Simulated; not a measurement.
# Pt4Sr2Hg8, r2SCAN: a self-consistent calculation at fixed positions

Program: an electronic-structure code (development build), plane waves with its own PAW datasets. The cell is a known structure type with other elements put in, at an estimated volume. It was generated, and needn't be a real material.

## Input

Lengths are in Å, energies in eV and positions fractional. Keys for the starting density, mixing and convergence are left out.

```yaml
crystal:
  lattice:
    - [8.43035, 0.0, 0.0]
    - [0.0, 8.43035, 0.0]
    - [0.0, 0.0, 4.493555]
  atoms:
    - { symbol: Pt, position: [0.27762, 0.27762, 0.0] }
    - { symbol: Pt, position: [0.22238, 0.77762, 0.5] }
    - { symbol: Pt, position: [0.72238, 0.72238, 0.0] }
    - { symbol: Pt, position: [0.77762, 0.22238, 0.5] }
    - { symbol: Sr, position: [0.0, 0.0, 0.0] }
    - { symbol: Sr, position: [0.5, 0.5, 0.5] }
    - { symbol: Hg, position: [0.84349, 0.4097, 0.0] }
    - { symbol: Hg, position: [0.0903, 0.34349, 0.5] }
    - { symbol: Hg, position: [0.15651, 0.5903, 0.0] }
    - { symbol: Hg, position: [0.9097, 0.65651, 0.5] }
    - { symbol: Hg, position: [0.34349, 0.0903, 0.5] }
    - { symbol: Hg, position: [0.5903, 0.15651, 0.0] }
    - { symbol: Hg, position: [0.65651, 0.9097, 0.5] }
    - { symbol: Hg, position: [0.4097, 0.84349, 0.0] }
kpoints:
  mp_grid: { grid: [2, 2, 4], shift: [0.5, 0.5, 0.5] }
magnetization:
  spin_polarized: false
scf:
  occupations: { method: fermi_dirac, width: 0.0757 }
  lower_state_search: "off"
hamiltonian:
  pseudopotentials: { kind: paw }
  xc: r2scan
basis:
  ecutwfc: 500
```

## Result

- Free energy: -167884.9553 eV per cell, -11991.7825 eV per atom (its zero depends on the PAW datasets)
- Energy extrapolated to zero smearing: -167884.9060 eV per cell
- Valence electrons: 252
- k-points at the start of the run: 2
- Spin: not polarised

Electrons near each atom are the smooth valence density's integral over a sphere (radii in Å: Pt 1.40, Sr 1.40, Hg 1.40). The spheres may overlap, only waves up to 11 Å⁻¹ are summed, and the values aren't ionic charges.

| Atom | Electrons |
|---|---|
| Pt 1 | 16.98 |
| Pt 2 | 16.98 |
| Pt 3 | 16.98 |
| Pt 4 | 16.98 |
| Sr 5 | 7.96 |
| Sr 6 | 7.96 |
| Hg 7 | 18.65 |
| Hg 8 | 18.65 |
| Hg 9 | 18.65 |
| Hg 10 | 18.65 |
| Hg 11 | 18.65 |
| Hg 12 | 18.65 |
| Hg 13 | 18.65 |
| Hg 14 | 18.65 |

Long-wave Fourier components of the smooth valence density, as its integral over the cell times exp(-iG·r), in electrons:

| h k l | d, Å | Re | Im |
|---|---|---|---|
| 1 1 0 | 5.961 | -48.2 | 0.00 |
| 1 -1 0 | 5.961 | -48.2 | 0.00 |
| 0 2 0 | 4.215 | -37.5 | 0.00 |
| 2 0 0 | 4.215 | -37.5 | 0.00 |
| 0 1 1 | 3.965 | -14.6 | 0.00 |
| 0 1 -1 | 3.965 | -14.6 | 0.00 |
| 1 0 1 | 3.965 | -14.6 | 0.00 |
| 1 0 -1 | 3.965 | -14.6 | 0.00 |
| 1 2 0 | 3.770 | 2.35 | 0.00 |
| 1 -2 0 | 3.770 | -2.35 | 0.00 |
| 2 1 0 | 3.770 | 2.35 | 0.00 |
| 2 -1 0 | 3.770 | -2.35 | 0.00 |
| 1 1 1 | 3.588 | 1.98 | 0.00 |
| 1 1 -1 | 3.588 | 1.98 | 0.00 |

This state isn't known to be the ground state.
